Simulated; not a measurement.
# BiN, PBE: a self-consistent calculation at fixed positions

Program: an electronic-structure code (development build), plane waves with its own PAW datasets. The cell is a known structure type with other elements put in, then strained and with its atoms displaced. It was generated, and needn't be a real material.

## Input

Lengths are in Å, energies in eV and positions fractional. Keys for the starting density, mixing and convergence are left out.

```yaml
crystal:
  lattice:
    - [-0.017679, 2.584965, 2.585737]
    - [2.546449, 0.007933, 2.560125]
    - [2.514369, 2.527272, 0.040013]
  atoms:
    - { symbol: Bi, position: [0.534543, 0.482023, 0.455155] }
    - { symbol: "N", position: [0.962314, 0.864036, 0.147959] }
kpoints:
  mp_grid: { grid: [6, 6, 6], shift: [0.5, 0.0, 0.0] }
magnetization:
  spin_polarized: false
scf:
  occupations: { method: fermi_dirac }
  lower_state_search: "off"
hamiltonian:
  pseudopotentials: { kind: paw }
  xc: pbe
basis:
  ecutwfc: 420
```

## Result

- Free energy: -12778.7699 eV per cell, -6389.3849 eV per atom (its zero depends on the PAW datasets)
- Energy extrapolated to zero smearing: -12778.7690 eV per cell
- Valence electrons: 20
- k-points at the start of the run: 108
- Spin: not polarised

Electrons near each atom are the smooth valence density's integral over a sphere (radii in Å: Bi 1.40, N 1.02). The spheres may overlap, only waves up to 11 Å⁻¹ are summed, and the values aren't ionic charges.

| Atom | Electrons |
|---|---|
| Bi 1 | 12.89 |
| N 2 | 4.77 |

Long-wave Fourier components of the smooth valence density, as its integral over the cell times exp(-iG·r), in electrons:

| h k l | d, Å | Re | Im |
|---|---|---|---|
| 1 0 0 | 2.981 | -4.29 | 2.46 |
| 1 1 1 | 2.953 | -4.24 | -0.82 |
| 0 1 0 | 2.942 | -5.42 | 1.64 |
| 0 0 1 | 2.892 | -5.29 | -4.68 |
| 1 1 0 | 2.552 | 7.83 | 2.04 |
| 1 0 1 | 2.551 | 8.79 | -1.50 |
| 0 1 1 | 2.539 | 8.93 | 2.25 |
| 2 1 1 | 1.828 | 5.22 | 0.53 |
| 1 -1 0 | 1.817 | 4.81 | -2.15 |
| 1 2 1 | 1.805 | 4.28 | 2.43 |
| 1 0 -1 | 1.795 | 3.72 | -0.22 |
| 1 1 2 | 1.782 | 4.26 | 0.46 |
| 0 1 -1 | 1.782 | 3.08 | 0.94 |
| 2 0 1 | 1.556 | -1.45 | -0.10 |

This state isn't known to be the ground state.
